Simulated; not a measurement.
# Ho2B4C4, PBE: a self-consistent calculation at fixed positions

Program: an electronic-structure code (development build), plane waves with its own PAW datasets. The cell is a slab in vacuum. It was generated, and needn't be a real material.

## Input

Lengths are in Å, energies in eV and positions fractional. Keys for the starting density, mixing and convergence are left out.

```yaml
crystal:
  lattice:
    - [6.282933, 0.0, 0.0]
    - [1.851325, -5.976203, 0.0]
    - [0.0, 0.0, 14.495546]
  atoms:
    - { symbol: Ho, position: [0.112424, 0.111817, 0.094614] }
    - { symbol: Ho, position: [0.607643, 0.630461, 0.091071] }
    - { symbol: B, position: [0.177421, 0.685468, 0.043219] }
    - { symbol: B, position: [0.757006, 0.954508, 0.085988] }
    - { symbol: B, position: [0.03281, 0.530996, 0.140513] }
    - { symbol: B, position: [0.466285, 0.257167, 0.094444] }
    - { symbol: C, position: [0.522933, 0.030099, 0.148755] }
    - { symbol: C, position: [0.950198, 0.792257, 0.084119] }
    - { symbol: C, position: [0.708793, 0.197311, 0.034922] }
    - { symbol: C, position: [0.27871, 0.437571, 0.082408] }
kpoints:
  mp_grid: { grid: [3, 3, 1], shift: [0.5, 0.5, 0.0] }
magnetization:
  spin_polarized: false
scf:
  occupations: { method: fermi_dirac }
  lower_state_search: "off"
hamiltonian:
  pseudopotentials: { kind: paw }
  xc: pbe
basis:
  ecutwfc: 420
```

## Result

- Free energy: -24255.3031 eV per cell, -2425.5303 eV per atom (its zero depends on the PAW datasets)
- Energy extrapolated to zero smearing: -24254.6352 eV per cell
- Valence electrons: 70
- k-points at the start of the run: 5
- Spin: not polarised

Electrons near each atom are the smooth valence density's integral over a sphere (radii in Å: Ho 1.40, B 1.15, C 1.06). The spheres may overlap, only waves up to 11 Å⁻¹ are summed, and the values aren't ionic charges.

| Atom | Electrons |
|---|---|
| Ho 1 | 18.98 |
| Ho 2 | 18.96 |
| B 3 | 3.31 |
| B 4 | 4.04 |
| B 5 | 2.81 |
| B 6 | 3.95 |
| C 7 | 3.81 |
| C 8 | 4.46 |
| C 9 | 3.71 |
| C 10 | 4.32 |

Long-wave Fourier components of the smooth valence density, as its integral over the cell times exp(-iG·r), in electrons:

| h k l | d, Å | Re | Im |
|---|---|---|---|
| 0 0 1 | 14.495 | 56.6 | -36.6 |
| 0 0 2 | 7.248 | 24.9 | -55.2 |
| 1 0 0 | 6.002 | -0.91 | 0.45 |
| 0 1 0 | 5.976 | 2.71 | 0.46 |
| 1 0 1 | 5.545 | -0.85 | 1.40 |
| 1 0 -1 | 5.545 | 0.02 | -0.12 |
| 0 1 1 | 5.525 | 2.05 | -1.53 |
| 0 1 -1 | 5.525 | 1.32 | 2.50 |
| 1 1 0 | 5.047 | 1.25 | -17.7 |
| 0 0 3 | 4.832 | -7.66 | -50.8 |
| 1 1 1 | 4.766 | -7.88 | -12.4 |
| 1 1 -1 | 4.766 | 13.6 | -16.4 |
| 1 0 2 | 4.622 | -0.13 | 1.75 |
| 1 0 -2 | 4.622 | 1.07 | 0.51 |

This state isn't known to be the ground state.
